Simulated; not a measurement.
# Zn4P6Ca4Cu2, PBE: a self-consistent calculation at fixed positions

Program: an electronic-structure code (development build), plane waves with its own PAW datasets. The cell is disordered. It was generated, and needn't be a real material.

## Input

Lengths are in Å, energies in eV and positions fractional. Keys for the starting density, mixing and convergence are left out.

```yaml
crystal:
  lattice:
    - [6.494443, 1.115945, -0.647457]
    - [-0.147465, 6.579423, -0.177323]
    - [0.078843, 0.152157, 7.553228]
  atoms:
    - { symbol: Zn, position: [0.502413, 0.45131, 0.962143] }
    - { symbol: Zn, position: [0.47308, 0.247035, 0.66959] }
    - { symbol: Zn, position: [0.106749, 0.218519, 0.749551] }
    - { symbol: Zn, position: [0.840165, 0.285676, 0.134804] }
    - { symbol: P, position: [0.20657, 0.211072, 0.07364] }
    - { symbol: P, position: [0.786698, 0.350898, 0.569415] }
    - { symbol: Ca, position: [0.004338, 0.992708, 0.423278] }
    - { symbol: Ca, position: [0.183375, 0.781487, 0.057875] }
    - { symbol: Ca, position: [0.612036, 0.639183, 0.305747] }
    - { symbol: Ca, position: [0.193329, 0.450636, 0.383502] }
    - { symbol: P, position: [0.699798, 0.712766, 0.851574] }
    - { symbol: P, position: [0.941078, 0.654278, 0.633106] }
    - { symbol: P, position: [0.463362, 0.01074, 0.919903] }
    - { symbol: P, position: [0.770934, 0.925749, 0.101878] }
    - { symbol: Cu, position: [0.419102, 0.858391, 0.611] }
    - { symbol: Cu, position: [0.535581, 0.102059, 0.329017] }
kpoints:
  mp_grid: { grid: [3, 3, 3], shift: [0.5, 0.0, 0.5] }
magnetization:
  spin_polarized: false
scf:
  occupations: { method: fermi_dirac }
  lower_state_search: "off"
hamiltonian:
  pseudopotentials: { kind: paw }
  xc: pbe
basis:
  ecutwfc: 420
```

## Result

- Free energy: -38328.4144 eV per cell, -2395.5259 eV per atom (its zero depends on the PAW datasets)
- Energy extrapolated to zero smearing: -38328.3033 eV per cell
- Valence electrons: 156
- k-points at the start of the run: 14
- Spin: not polarised

Electrons near each atom are the smooth valence density's integral over a sphere (radii in Å: Zn 1.40, P 1.39, Ca 1.40, Cu 1.40). The spheres may overlap, only waves up to 11 Å⁻¹ are summed, and the values aren't ionic charges.

| Atom | Electrons |
|---|---|
| Zn 1 | 11.24 |
| Zn 2 | 11.37 |
| Zn 3 | 11.25 |
| Zn 4 | 11.28 |
| P 5 | 4.56 |
| P 6 | 4.50 |
| Ca 7 | 8.55 |
| Ca 8 | 8.52 |
| Ca 9 | 8.57 |
| Ca 10 | 8.54 |
| P 11 | 4.50 |
| P 12 | 4.44 |
| P 13 | 4.71 |
| P 14 | 4.69 |
| Cu 15 | 18.31 |
| Cu 16 | 18.29 |

Long-wave Fourier components of the smooth valence density, as its integral over the cell times exp(-iG·r), in electrons:

| h k l | d, Å | Re | Im |
|---|---|---|---|
| 0 0 1 | 7.528 | -12.1 | -4.52 |
| 1 0 0 | 6.524 | -30.7 | -6.02 |
| 0 1 0 | 6.510 | 14.6 | -18.2 |
| 1 0 -1 | 5.149 | -7.77 | 9.54 |
| 1 1 0 | 4.995 | -4.16 | -8.63 |
| 0 1 1 | 4.938 | -17.7 | -4.63 |
| 0 1 -1 | 4.911 | -12.9 | -1.31 |
| 1 0 1 | 4.737 | 25.3 | 2.12 |
| 1 -1 0 | 4.299 | -11.9 | -2.23 |
| 1 1 -1 | 4.283 | 2.41 | 7.00 |
| 1 1 1 | 4.052 | 33.4 | -6.63 |
| 1 -1 -1 | 3.832 | 9.73 | -13.0 |
| 0 0 2 | 3.764 | -4.22 | -8.23 |
| 1 -1 1 | 3.642 | 16.0 | 8.30 |

This state isn't known to be the ground state.
